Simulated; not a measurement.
# Pt4Si4Nd2, r2SCAN: a self-consistent calculation at fixed positions

Program: an electronic-structure code (development build), plane waves with its own PAW datasets. The cell is strained, with displaced atoms. It was generated, and needn't be a real material.

## Input

Lengths are in Å, energies in eV and positions fractional. Keys for the starting density, mixing and convergence are left out.

```yaml
crystal:
  lattice:
    - [-2.063119, 2.103825, 4.885639]
    - [4.191393, -0.002252, 0.029173]
    - [2.058615, 6.316753, -4.889873]
  atoms:
    - { symbol: Pt, position: [0.121722, 0.250035, 0.632161] }
    - { symbol: Pt, position: [0.629924, 0.240315, 0.117982] }
    - { symbol: Pt, position: [0.346053, 0.727398, 0.879999] }
    - { symbol: Pt, position: [0.89336, 0.756472, 0.384053] }
    - { symbol: Si, position: [0.095664, 0.394924, 0.318795] }
    - { symbol: Si, position: [0.566963, 0.368898, 0.813749] }
    - { symbol: Si, position: [0.432394, 0.637378, 0.184817] }
    - { symbol: Si, position: [0.931385, 0.629585, 0.696188] }
    - { symbol: Nd, position: [0.003015, 0.004898, 0.987403], spin: 3.0 }
    - { symbol: Nd, position: [0.510224, 0.012336, 0.519975], spin: -3.0 }
kpoints:
  mp_grid: { grid: [4, 5, 3], shift: [0.0, 0.5, 0.0] }
magnetization:
  spin_polarized: true
scf:
  occupations: { method: fermi_dirac }
hamiltonian:
  pseudopotentials: { kind: paw }
  xc: r2scan
basis:
  ecutwfc: 500
```

## Result

- Free energy: -67404.3341 eV per cell, -6740.4334 eV per atom (its zero depends on the PAW datasets)
- Energy extrapolated to zero smearing: -67404.2325 eV per cell
- Valence electrons: 116
- k-points at the start of the run: 31
- Spin: collinear
- Total spin moment of the cell: about 0.0 μB

Electrons near each atom are the smooth valence density's integral over a sphere (radii in Å: Pt 1.40, Si 1.40, Nd 1.40). The spheres may overlap, only waves up to 11 Å⁻¹ are summed, and the values aren't ionic charges. The spin moments are the program's own, from other spheres that don't overlap.

| Atom | Electrons | Spin moment, μB |
|---|---|---|
| Pt 1 | 17.33 | 0.00 |
| Pt 2 | 17.25 | 0.00 |
| Pt 3 | 17.38 | 0.00 |
| Pt 4 | 17.21 | 0.00 |
| Si 5 | 3.74 | 0.00 |
| Si 6 | 3.87 | 0.00 |
| Si 7 | 3.85 | 0.00 |
| Si 8 | 4.03 | 0.00 |
| Nd 9 | 11.56 | 3.12 |
| Nd 10 | 11.54 | -3.13 |

Long-wave Fourier components of the smooth valence density, as the integral over the cell of the density times exp(-iG·r), in electrons:

| h k l | d, Å | Re | Im |
|---|---|---|---|
| 0 0 1 | 7.740 | 0.95 | 3.98 |
| 1 0 0 | 5.160 | 3.61 | -2.41 |
| 1 0 -1 | 4.901 | -37.5 | -2.54 |
| 0 1 0 | 3.873 | 11.3 | -0.80 |
| 0 0 2 | 3.870 | 13.8 | -0.55 |
| 1 0 1 | 3.867 | 11.1 | -0.39 |
| 1 -1 -1 | 3.834 | 9.59 | 0.56 |
| 0 1 1 | 3.692 | -0.02 | -1.07 |
| 1 -1 0 | 3.678 | -2.09 | 0.01 |
| 1 0 -2 | 3.556 | -4.04 | -3.37 |
| 0 1 -1 | 3.273 | -1.84 | -0.24 |
| 1 -1 -2 | 3.236 | -2.93 | -4.58 |
| 1 -1 1 | 2.972 | -26.2 | 1.93 |
| 0 1 2 | 2.969 | -26.4 | -1.50 |

This state isn't known to be the ground state. An open f shell has many self-consistent states, and a run often ends in a higher one.
